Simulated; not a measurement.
# Na4Pb4, r2SCAN: a self-consistent calculation at fixed positions

Program: an electronic-structure code (development build), plane waves with its own PAW datasets. The cell is a known structure type with other elements put in, then strained and with its atoms displaced. It was generated, and needn't be a real material.

## Input

Lengths are in Å, energies in eV and positions fractional. Keys for the starting density, mixing and convergence are left out.

```yaml
crystal:
  lattice:
    - [3.714486, 5.559614, 0.067041]
    - [3.638519, -5.508992, -0.060692]
    - [-0.004601, -0.061677, -5.332909]
  atoms:
    - { symbol: Na, position: [0.386906, 0.62775, 0.750441] }
    - { symbol: Na, position: [0.651239, 0.362644, 0.254202] }
    - { symbol: Pb, position: [0.325825, 0.124199, 0.762787] }
    - { symbol: Pb, position: [0.685858, 0.870193, 0.262699] }
    - { symbol: Pb, position: [0.137303, 0.304942, 0.228863] }
    - { symbol: Pb, position: [0.882714, 0.704972, 0.761835] }
    - { symbol: Na, position: [0.807574, 0.190156, 0.755435] }
    - { symbol: Na, position: [0.186309, 0.809012, 0.23357] }
kpoints:
  mp_grid: { grid: [3, 3, 4], shift: [0.5, 0.5, 0.5] }
magnetization:
  spin_polarized: false
scf:
  occupations: { method: gaussian, width: 0.2002 }
  lower_state_search: "off"
hamiltonian:
  pseudopotentials: { kind: paw }
  xc: r2scan
basis:
  ecutwfc: 500
```

## Result

- Free energy: -53639.6509 eV per cell, -6704.9564 eV per atom (its zero depends on the PAW datasets)
- Energy extrapolated to zero smearing: -53639.6220 eV per cell
- Valence electrons: 92
- k-points at the start of the run: 18
- Spin: not polarised

Electrons near each atom are the smooth valence density's integral over a sphere (radii in Å: Na 1.40, Pb 1.40). The spheres may overlap, only waves up to 11 Å⁻¹ are summed, and the values aren't ionic charges.

| Atom | Electrons |
|---|---|
| Na 1 | 8.27 |
| Na 2 | 8.27 |
| Pb 3 | 12.06 |
| Pb 4 | 12.05 |
| Pb 5 | 12.04 |
| Pb 6 | 12.05 |
| Na 7 | 8.30 |
| Na 8 | 8.30 |

Long-wave Fourier components of the smooth valence density, as the integral over the cell of the density times exp(-iG·r), in electrons:

| h k l | d, Å | Re | Im |
|---|---|---|---|
| 1 0 0 | 6.163 | 1.54 | 0.76 |
| 0 1 0 | 6.085 | 4.20 | 0.20 |
| 1 -1 0 | 5.533 | 5.57 | -0.74 |
| 0 0 1 | 5.332 | 3.24 | 0.10 |
| 1 0 -1 | 4.061 | 0.99 | -1.24 |
| 0 1 1 | 4.033 | -1.80 | -0.47 |
| 1 0 1 | 4.004 | 2.59 | -3.78 |
| 0 1 -1 | 3.988 | 1.50 | -1.47 |
| 1 -1 -1 | 3.884 | -9.76 | -1.63 |
| 1 -1 1 | 3.796 | 9.62 | -0.56 |
| 1 1 0 | 3.676 | -4.80 | 0.89 |
| 2 -1 0 | 3.315 | -2.52 | -3.38 |
| 1 -2 0 | 3.279 | -2.80 | -3.21 |
| 2 0 0 | 3.082 | -21.0 | 0.69 |

This state isn't known to be the ground state.
